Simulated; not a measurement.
# Li2Ga2Si2, PBE: a self-consistent calculation at fixed positions

Program: an electronic-structure code (development build), plane waves with its own PAW datasets. The cell is a known structure type with other elements put in, then strained and with its atoms displaced. It was generated, and needn't be a real material.

## Input

Lengths are in Å, energies in eV and positions fractional. Keys for the starting density, mixing and convergence are left out.

```yaml
crystal:
  lattice:
    - [3.020879, 0.025109, 0.112287]
    - [0.025109, 3.117611, -0.121946]
    - [0.283127, -0.307481, 7.688465]
  atoms:
    - { symbol: Li, position: [0.774516, 0.766901, 0.732346] }
    - { symbol: Li, position: [0.33468, 0.212725, 0.272268] }
    - { symbol: Ga, position: [0.263651, 0.22549, 0.910243] }
    - { symbol: Ga, position: [0.722388, 0.791004, 0.091775] }
    - { symbol: Si, position: [0.776462, 0.763586, 0.39613] }
    - { symbol: Si, position: [0.235054, 0.215157, 0.595211] }
kpoints:
  mp_grid: { grid: [6, 6, 3], shift: [0.0, 0.0, 0.0] }
magnetization:
  spin_polarized: false
scf:
  occupations: { method: fermi_dirac }
  lower_state_search: "off"
hamiltonian:
  pseudopotentials: { kind: paw }
  xc: pbe
basis:
  ecutwfc: 420
```

## Result

- Free energy: -9244.5798 eV per cell, -1540.7633 eV per atom (its zero depends on the PAW datasets)
- Energy extrapolated to zero smearing: -9244.5414 eV per cell
- Valence electrons: 40
- k-points at the start of the run: 56
- Spin: not polarised

Electrons near each atom are the smooth valence density's integral over a sphere (radii in Å: Li 1.40, Ga 1.40, Si 1.40). The spheres may overlap, only waves up to 11 Å⁻¹ are summed, and the values aren't ionic charges.

| Atom | Electrons |
|---|---|
| Li 1 | 3.68 |
| Li 2 | 3.91 |
| Ga 3 | 12.40 |
| Ga 4 | 12.46 |
| Si 5 | 3.57 |
| Si 6 | 3.53 |

Long-wave Fourier components of the smooth valence density, as the integral over the cell of the density times exp(-iG·r), in electrons:

| h k l | d, Å | Re | Im |
|---|---|---|---|
| 0 0 1 | 7.654 | 14.4 | -0.27 |
| 0 0 2 | 3.827 | 5.42 | 0.08 |
| 0 1 0 | 3.110 | 4.86 | -0.13 |
| 1 0 0 | 3.014 | -2.76 | 0.13 |
| 0 1 -1 | 2.965 | -4.27 | 0.53 |
| 1 0 1 | 2.879 | 5.15 | 1.55 |
| 0 1 1 | 2.804 | 9.33 | -0.83 |
| 1 0 -1 | 2.736 | -8.77 | -1.69 |
| 0 0 3 | 2.551 | -0.61 | 0.02 |
| 0 1 -2 | 2.514 | -13.5 | 0.39 |
| 1 0 2 | 2.459 | 14.1 | -0.14 |
| 0 1 2 | 2.324 | 14.8 | -1.04 |
| 1 0 -2 | 2.286 | -14.2 | -0.81 |
| 1 1 0 | 2.187 | -18.1 | 0.96 |

This state isn't known to be the ground state.
